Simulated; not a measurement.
# K4HgP2, PBE: a self-consistent calculation at fixed positions

Program: an electronic-structure code (development build), plane waves with its own PAW datasets. The cell is strained, with displaced atoms. It was generated, and needn't be a real material.

## Input

Lengths are in Å, energies in eV and positions fractional. Keys for the starting density, mixing and convergence are left out.

```yaml
crystal:
  lattice:
    - [2.787538, 4.77916, 0.102949]
    - [-2.787582, 4.779185, -0.067194]
    - [0.269805, -3.153378, 8.93758]
  atoms:
    - { symbol: K, position: [0.37707, 0.418562, 0.160423] }
    - { symbol: K, position: [0.586544, 0.620524, 0.812294] }
    - { symbol: Hg, position: [0.038697, 0.931236, 0.976328] }
    - { symbol: P, position: [0.095246, 0.104977, 0.251213] }
    - { symbol: P, position: [0.911866, 0.872296, 0.726959] }
    - { symbol: K, position: [0.185525, 0.237343, 0.62735] }
    - { symbol: K, position: [0.777634, 0.85033, 0.379766] }
kpoints:
  mp_grid: { grid: [4, 4, 2], shift: [0.5, 0.5, 0.5] }
magnetization:
  spin_polarized: false
scf:
  occupations: { method: fermi_dirac, width: 0.0229 }
  lower_state_search: "off"
hamiltonian:
  pseudopotentials: { kind: paw }
  xc: pbe
basis:
  ecutwfc: 420
```

## Result

- Free energy: -21478.1442 eV per cell, -3068.3063 eV per atom (its zero depends on the PAW datasets)
- Energy extrapolated to zero smearing: -21478.1442 eV per cell
- Valence electrons: 66
- k-points at the start of the run: 16
- Spin: not polarised

Electrons near each atom are the smooth valence density's integral over a sphere (radii in Å: K 1.40, Hg 1.40, P 1.39). The spheres may overlap, only waves up to 11 Å⁻¹ are summed, and the values aren't ionic charges.

| Atom | Electrons |
|---|---|
| K 1 | 7.86 |
| K 2 | 7.87 |
| Hg 3 | 18.81 |
| P 4 | 4.36 |
| P 5 | 4.61 |
| K 6 | 7.86 |
| K 7 | 7.85 |

Long-wave Fourier components of the smooth valence density, as its integral over the cell times exp(-iG·r), in electrons:

| h k l | d, Å | Re | Im |
|---|---|---|---|
| 0 0 1 | 8.937 | 13.7 | 3.59 |
| 1 0 0 | 4.781 | 15.1 | -4.88 |
| 1 1 -1 | 4.699 | 15.2 | 1.18 |
| 0 1 0 | 4.696 | 13.8 | 7.30 |
| 0 1 -1 | 4.600 | 10.0 | 7.09 |
| 1 1 0 | 4.512 | 10.6 | 4.75 |
| 0 0 2 | 4.468 | 0.92 | 2.37 |
| 1 0 -1 | 4.449 | 8.81 | -7.89 |
| 1 0 1 | 4.016 | 6.07 | -3.25 |
| 1 1 -2 | 3.878 | 8.20 | -0.20 |
| 0 1 1 | 3.822 | 2.08 | 6.42 |
| 0 1 -2 | 3.671 | 31.4 | -3.55 |
| 1 1 1 | 3.581 | 31.1 | 2.92 |
| 1 0 -2 | 3.485 | 29.3 | -5.37 |

This state isn't known to be the ground state.
